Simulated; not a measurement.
# O6Ba2Co2, PBE: a self-consistent calculation at fixed positions

Program: an electronic-structure code (development build), plane waves with its own PAW datasets. The cell is strained, with displaced atoms. It was generated, and needn't be a real material.

## Input

Lengths are in Å, energies in eV and positions fractional. Keys for the starting density, mixing and convergence are left out.

```yaml
crystal:
  lattice:
    - [2.736856, 4.748134, -0.016954]
    - [-2.779182, 4.772572, 0.103569]
    - [-0.103922, 0.043119, 4.885351]
  atoms:
    - { symbol: O, position: [0.813046, 0.842862, 0.248986] }
    - { symbol: O, position: [0.147762, 0.698141, 0.713789] }
    - { symbol: O, position: [0.35906, 0.795793, 0.250724] }
    - { symbol: O, position: [0.192615, 0.166189, 0.748188] }
    - { symbol: O, position: [0.835105, 0.3123, 0.255535] }
    - { symbol: O, position: [0.668213, 0.170655, 0.738633] }
    - { symbol: Ba, position: [0.320552, 0.354045, 0.257564] }
    - { symbol: Ba, position: [0.659323, 0.675844, 0.793225] }
    - { symbol: Co, position: [0.97984, 0.028677, 0.015118] }
    - { symbol: Co, position: [0.013491, 0.984116, 0.465865] }
kpoints:
  mp_grid: { grid: [4, 4, 4], shift: [0.0, 0.0, 0.0] }
magnetization:
  spin_polarized: true
scf:
  occupations: { method: fermi_dirac }
hamiltonian:
  pseudopotentials: { kind: paw }
  xc: pbe
basis:
  ecutwfc: 420
```

## Result

- Free energy: -25556.7318 eV per cell, -2555.6732 eV per atom (its zero depends on the PAW datasets)
- Energy extrapolated to zero smearing: -25556.6671 eV per cell
- Valence electrons: 90
- k-points at the start of the run: 36
- Spin: collinear
- Total spin moment of the cell: about 2.0 μB

Electrons near each atom are the smooth valence density's integral over a sphere (radii in Å: O 0.95, Ba 1.40, Co 1.39). The spheres may overlap, only waves up to 11 Å⁻¹ are summed, and the values aren't ionic charges. The spin moments are the program's own, from other spheres that don't overlap.

| Atom | Electrons | Spin moment, μB |
|---|---|---|
| O 1 | 5.57 | 0.04 |
| O 2 | 5.60 | 0.11 |
| O 3 | 5.56 | 0.09 |
| O 4 | 5.51 | -0.03 |
| O 5 | 5.66 | 0.13 |
| O 6 | 5.53 | -0.03 |
| Ba 7 | 7.41 | 0.00 |
| Ba 8 | 7.42 | 0.01 |
| Co 9 | 17.33 | 0.65 |
| Co 10 | 17.80 | 0.81 |

Long-wave Fourier components of the smooth valence density, as its integral over the cell times exp(-iG·r), in electrons:

| h k l | d, Å | Re | Im |
|---|---|---|---|
| 0 0 1 | 4.881 | -0.15 | -4.88 |
| 0 1 0 | 4.787 | 28.5 | -0.14 |
| 1 1 0 | 4.760 | 29.1 | 0.15 |
| 1 0 0 | 4.753 | 27.0 | 0.96 |
| 0 1 1 | 3.500 | 0.90 | -5.25 |
| 1 0 -1 | 3.454 | -2.26 | 8.04 |
| 1 1 1 | 3.438 | -1.73 | -8.07 |
| 1 1 -1 | 3.378 | -0.42 | 1.95 |
| 1 0 1 | 3.358 | 0.68 | 0.85 |
| 0 1 -1 | 3.342 | -1.24 | -0.67 |
| 1 2 0 | 2.760 | 20.7 | -0.36 |
| 1 -1 0 | 2.756 | 20.6 | 3.28 |
| 2 1 0 | 2.740 | 21.2 | 1.93 |
| 1 -1 -1 | 2.445 | -3.07 | 8.99 |

This state isn't known to be the ground state.
